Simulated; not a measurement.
# Sn2Zr2O8, a composed functional: a self-consistent calculation at fixed positions

Program: an electronic-structure code (development build), plane waves with its own PAW datasets. The cell is a known structure type with other elements put in, then strained and with its atoms displaced. It was generated, and needn't be a real material.

## Input

Lengths are in Å, energies in eV and positions fractional. Keys for the starting density, mixing and convergence are left out.

```yaml
crystal:
  lattice:
    - [-3.473745, 3.323004, 3.089269]
    - [3.397244, -3.353123, 3.03802]
    - [3.542319, 3.421697, -3.122549]
  atoms:
    - { symbol: Sn, position: [0.38836, 0.623591, 0.757552] }
    - { symbol: Sn, position: [0.622824, 0.367716, 0.233259] }
    - { symbol: Zr, position: [0.858398, 0.122272, 0.731215] }
    - { symbol: Zr, position: [0.12612, 0.874921, 0.243903] }
    - { symbol: O, position: [0.278226, 0.219213, 0.082221] }
    - { symbol: O, position: [0.193716, 0.64583, 0.938461] }
    - { symbol: O, position: [0.628416, 0.186355, 0.431886] }
    - { symbol: O, position: [0.213138, 0.273818, 0.586793] }
    - { symbol: O, position: [0.740925, 0.809462, 0.931531] }
    - { symbol: O, position: [0.805053, 0.725737, 0.417846] }
    - { symbol: O, position: [0.377342, 0.800326, 0.549386] }
    - { symbol: O, position: [0.7959, 0.349044, 0.058688] }
kpoints:
  mp_grid: { grid: [4, 4, 4], shift: [0.5, 0.5, 0.5] }
magnetization:
  spin_polarized: false
scf:
  occupations: { method: fermi_dirac }
  lower_state_search: "off"
hamiltonian:
  pseudopotentials: { kind: paw }
  xc:
    exchange: { pbe: { weight: 1.0, kappa: 1.097, mu: 0.2269 } }
    correlation: pbe
basis:
  ecutwfc: 420
```

## Result

- Free energy: -24998.0787 eV per cell, -2083.1732 eV per atom (its zero depends on the PAW datasets)
- Energy extrapolated to zero smearing: -24998.0787 eV per cell
- Valence electrons: 100
- k-points at the start of the run: 32
- Spin: not polarised

Electrons near each atom are the smooth valence density's integral over a sphere (radii in Å: Sn 1.40, Zr 1.40, O 0.95). The spheres may overlap, only waves up to 11 Å⁻¹ are summed, and the values aren't ionic charges.

| Atom | Electrons |
|---|---|
| Sn 1 | 15.84 |
| Sn 2 | 16.34 |
| Zr 3 | 9.97 |
| Zr 4 | 9.94 |
| O 5 | 6.13 |
| O 6 | 5.88 |
| O 7 | 5.96 |
| O 8 | 6.08 |
| O 9 | 6.11 |
| O 10 | 6.02 |
| O 11 | 5.92 |
| O 12 | 6.02 |

Long-wave Fourier components of the smooth valence density, as its integral over the cell times exp(-iG·r), in electrons:

| h k l | d, Å | Re | Im |
|---|---|---|---|
| 0 0 1 | 4.884 | 1.26 | -0.83 |
| 1 -1 0 | 4.788 | -0.52 | 0.07 |
| 1 0 -1 | 4.649 | -3.73 | 0.53 |
| 0 1 -1 | 4.556 | 2.66 | 0.31 |
| 0 1 0 | 4.537 | -4.03 | -0.53 |
| 1 0 0 | 4.513 | -6.87 | 1.19 |
| 1 -1 -1 | 3.469 | 37.6 | -2.40 |
| 1 -1 1 | 3.372 | -36.7 | -0.60 |
| 1 1 -1 | 3.063 | 1.42 | 1.02 |
| 1 0 -2 | 2.803 | 12.9 | -0.10 |
| 2 -1 -1 | 2.756 | -15.5 | 3.26 |
| 0 1 -2 | 2.756 | 18.1 | 1.05 |
| 0 1 1 | 2.744 | -13.8 | -0.64 |
| 1 -2 0 | 2.719 | 10.9 | -0.30 |

This state isn't known to be the ground state.
